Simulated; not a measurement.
# Ni2P2Eu, PBE: a self-consistent calculation at fixed positions

Program: an electronic-structure code (development build), plane waves with its own PAW datasets. The cell is a crystal's, with a point defect. It was generated, and needn't be a real material.

## Input

Lengths are in Å, energies in eV and positions fractional. Keys for the starting density, mixing and convergence are left out.

```yaml
crystal:
  lattice:
    - [0.029049, 3.881849, 0.035242]
    - [4.161109, 0.029049, 0.071379]
    - [2.009262, 1.913079, -4.62549]
  atoms:
    - { symbol: Ni, position: [0.403589, 0.350907, 0.268431] }
    - { symbol: P, position: [0.623931, 0.661286, 0.75465] }
    - { symbol: Ni, position: [0.815681, 0.26695, 0.461117] }
    - { symbol: P, position: [0.258088, 0.762956, 0.509985] }
    - { symbol: Eu, position: [0.969915, 0.997763, 0.001443] }
kpoints:
  mp_grid: { grid: [5, 5, 4], shift: [0.5, 0.5, 0.0] }
magnetization:
  spin_polarized: false
scf:
  occupations: { method: fermi_dirac }
  lower_state_search: "off"
hamiltonian:
  pseudopotentials: { kind: paw }
  xc: pbe
basis:
  ecutwfc: 420
```

## Result

- Free energy: -21952.6536 eV per cell, -4390.5307 eV per atom (its zero depends on the PAW datasets)
- Energy extrapolated to zero smearing: -21952.2200 eV per cell
- Valence electrons: 63
- k-points at the start of the run: 51
- Spin: not polarised

Electrons near each atom are the smooth valence density's integral over a sphere (radii in Å: Ni 1.38, P 1.39, Eu 1.40). The spheres may overlap, only waves up to 11 Å⁻¹ are summed, and the values aren't ionic charges.

| Atom | Electrons |
|---|---|
| Ni 1 | 18.21 |
| P 2 | 4.91 |
| Ni 3 | 18.06 |
| P 4 | 4.89 |
| Eu 5 | 14.85 |

Long-wave Fourier components of the smooth valence density, as the integral over the cell of the density times exp(-iG·r), in electrons:

| h k l | d, Å | Re | Im |
|---|---|---|---|
| 0 0 1 | 4.676 | -7.39 | -16.3 |
| 0 1 0 | 3.851 | -0.08 | -22.0 |
| 0 1 1 | 3.751 | -4.19 | 21.2 |
| 1 0 0 | 3.607 | 2.91 | 6.55 |
| 1 0 1 | 3.562 | 0.08 | 1.18 |
| 1 1 1 | 2.857 | 9.30 | 3.43 |
| 1 -1 0 | 2.818 | 8.71 | 1.59 |
| 0 1 -1 | 2.538 | 24.1 | 5.21 |
| 1 1 0 | 2.480 | 19.5 | 6.60 |
| 0 1 2 | 2.453 | 22.2 | -3.30 |
| 1 0 -1 | 2.452 | 8.92 | -15.5 |
| 1 -1 1 | 2.425 | 15.2 | -9.47 |
| 1 0 2 | 2.410 | 18.2 | 16.0 |
| 1 -1 -1 | 2.402 | 21.4 | 6.00 |

This state isn't known to be the ground state. Spin polarisation was switched off, and a magnetic state may lie much lower.
